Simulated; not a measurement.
# Si2Os2Lu2, r2SCAN: a self-consistent calculation at fixed positions

Program: an electronic-structure code (development build), plane waves with its own PAW datasets. The cell is disordered. It was generated, and needn't be a real material.

## Input

Lengths are in Å, energies in eV and positions fractional. Keys for the starting density, mixing and convergence are left out.

```yaml
crystal:
  lattice:
    - [4.62244, 0.012658, 0.892111]
    - [1.209552, 5.229508, -0.660518]
    - [-0.51387, 0.129494, 4.444159]
  atoms:
    - { symbol: Si, position: [0.704062, 0.439622, 0.502762] }
    - { symbol: Si, position: [0.364059, 0.179065, 0.379599] }
    - { symbol: Os, position: [0.785507, 0.83577, 0.144772] }
    - { symbol: Os, position: [0.488538, 0.487989, 0.039183] }
    - { symbol: Lu, position: [0.05929, 0.206794, 0.909338] }
    - { symbol: Lu, position: [0.144281, 0.664344, 0.589998] }
kpoints:
  mp_grid: { grid: [4, 4, 4], shift: [0.0, 0.0, 0.0] }
magnetization:
  spin_polarized: false
scf:
  occupations: { method: tetrahedron }
  lower_state_search: "off"
hamiltonian:
  pseudopotentials: { kind: paw }
  xc: r2scan
basis:
  ecutwfc: 500
```

## Result

- Free energy: -53558.7738 eV per cell, -8926.4623 eV per atom (its zero depends on the PAW datasets)
- Valence electrons: 90
- k-points at the start of the run: 36
- Spin: not polarised

Electrons near each atom are the smooth valence density's integral over a sphere (radii in Å: Si 1.40, Os 1.40, Lu 1.40). The spheres may overlap, only waves up to 11 Å⁻¹ are summed, and the values aren't ionic charges.

| Atom | Electrons |
|---|---|
| Si 1 | 3.81 |
| Si 2 | 3.73 |
| Os 3 | 14.80 |
| Os 4 | 15.12 |
| Lu 5 | 23.22 |
| Lu 6 | 23.31 |

Long-wave Fourier components of the smooth valence density, as its integral over the cell times exp(-iG·r), in electrons:

| h k l | d, Å | Re | Im |
|---|---|---|---|
| 0 1 0 | 5.250 | -13.0 | 4.68 |
| 1 0 0 | 4.590 | 20.4 | -12.2 |
| 0 0 1 | 4.421 | 15.4 | 7.99 |
| 1 1 0 | 3.883 | 7.36 | 7.46 |
| 0 1 -1 | 3.636 | -0.71 | -17.8 |
| 1 0 1 | 3.360 | 15.6 | 27.9 |
| 0 1 1 | 3.174 | 12.9 | -25.9 |
| 1 -1 0 | 3.143 | 12.1 | 12.6 |
| 1 0 -1 | 3.033 | -19.2 | -4.88 |
| 1 1 -1 | 2.940 | -7.78 | -27.9 |
| 1 1 1 | 2.896 | 4.07 | -16.0 |
| 1 -1 1 | 2.768 | 30.2 | 3.70 |
| 0 2 0 | 2.625 | -16.9 | -13.9 |
| 1 2 0 | 2.518 | -45.3 | -7.91 |

This state isn't known to be the ground state.
